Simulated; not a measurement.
# Sc4Sb2, HSE06: a self-consistent calculation at fixed positions

Program: an electronic-structure code (development build), plane waves with its own PAW datasets. The cell is strained, with displaced atoms. It was generated, and needn't be a real material.

## Input

Lengths are in Å, energies in eV and positions fractional. Keys for the starting density, mixing and convergence are left out.

```yaml
crystal:
  lattice:
    - [4.021077, -0.072923, -0.0998]
    - [-0.072923, 4.327712, 0.029054]
    - [-0.18519, 0.053912, 8.033581]
  atoms:
    - { symbol: Sc, position: [0.751221, 0.228976, 0.992408] }
    - { symbol: Sc, position: [0.242107, 0.754717, 0.994979] }
    - { symbol: Sc, position: [0.234819, 0.222163, 0.345103] }
    - { symbol: Sc, position: [0.748027, 0.737104, 0.6623] }
    - { symbol: Sb, position: [0.254075, 0.264341, 0.723649] }
    - { symbol: Sb, position: [0.748553, 0.771848, 0.283463] }
kpoints:
  mp_grid: { grid: [3, 3, 1], shift: [0, 0, 0] }
magnetization:
  spin_polarized: false
scf:
  occupations: { method: fermi_dirac, width: 0.0733 }
hamiltonian:
  pseudopotentials: { kind: paw }
  xc: hse06
basis:
  ecutwfc: 420
```

## Result

The hybrid ran on the mesh above. Its free energy and density were then corrected to a 5×4×3 mesh, by adding the change that a PBE run showed between the two meshes.

- Free energy: -21526.1480 eV per cell, -3587.6913 eV per atom (its zero depends on the PAW datasets)
- Valence electrons: 74
- k-points at the start of the run: 5
- Spin: not polarised

Electrons near each atom are the smooth valence density's integral over a sphere (radii in Å: Sc 1.40, Sb 1.40). The spheres may overlap, only waves up to 11 Å⁻¹ are summed, and the values aren't ionic charges.

| Atom | Electrons |
|---|---|
| Sc 1 | 9.58 |
| Sc 2 | 9.56 |
| Sc 3 | 9.40 |
| Sc 4 | 9.41 |
| Sb 5 | 13.35 |
| Sb 6 | 13.32 |

Long-wave Fourier components of the smooth valence density, as the integral over the cell of the density times exp(-iG·r), in electrons:

| h k l | d, Å | Re | Im |
|---|---|---|---|
| 0 0 1 | 8.026 | 4.04 | 1.16 |
| 0 1 0 | 4.325 | 2.62 | 0.11 |
| 1 0 0 | 4.016 | 0.72 | 0.06 |
| 0 0 2 | 4.013 | -11.1 | 2.46 |
| 0 1 1 | 3.827 | 9.01 | -4.11 |
| 0 1 -1 | 3.788 | -7.65 | 3.78 |
| 1 0 -1 | 3.662 | -7.75 | 0.64 |
| 1 0 1 | 3.525 | 7.79 | -0.97 |
| 1 -1 0 | 2.995 | 17.9 | 1.30 |
| 0 1 2 | 2.960 | 5.16 | 2.13 |
| 0 1 -2 | 2.924 | -4.18 | -2.43 |
| 1 0 -2 | 2.909 | -3.79 | -0.94 |
| 1 1 0 | 2.894 | -17.0 | 0.77 |
| 1 -1 -1 | 2.847 | -22.0 | 0.66 |

This state isn't known to be the ground state.
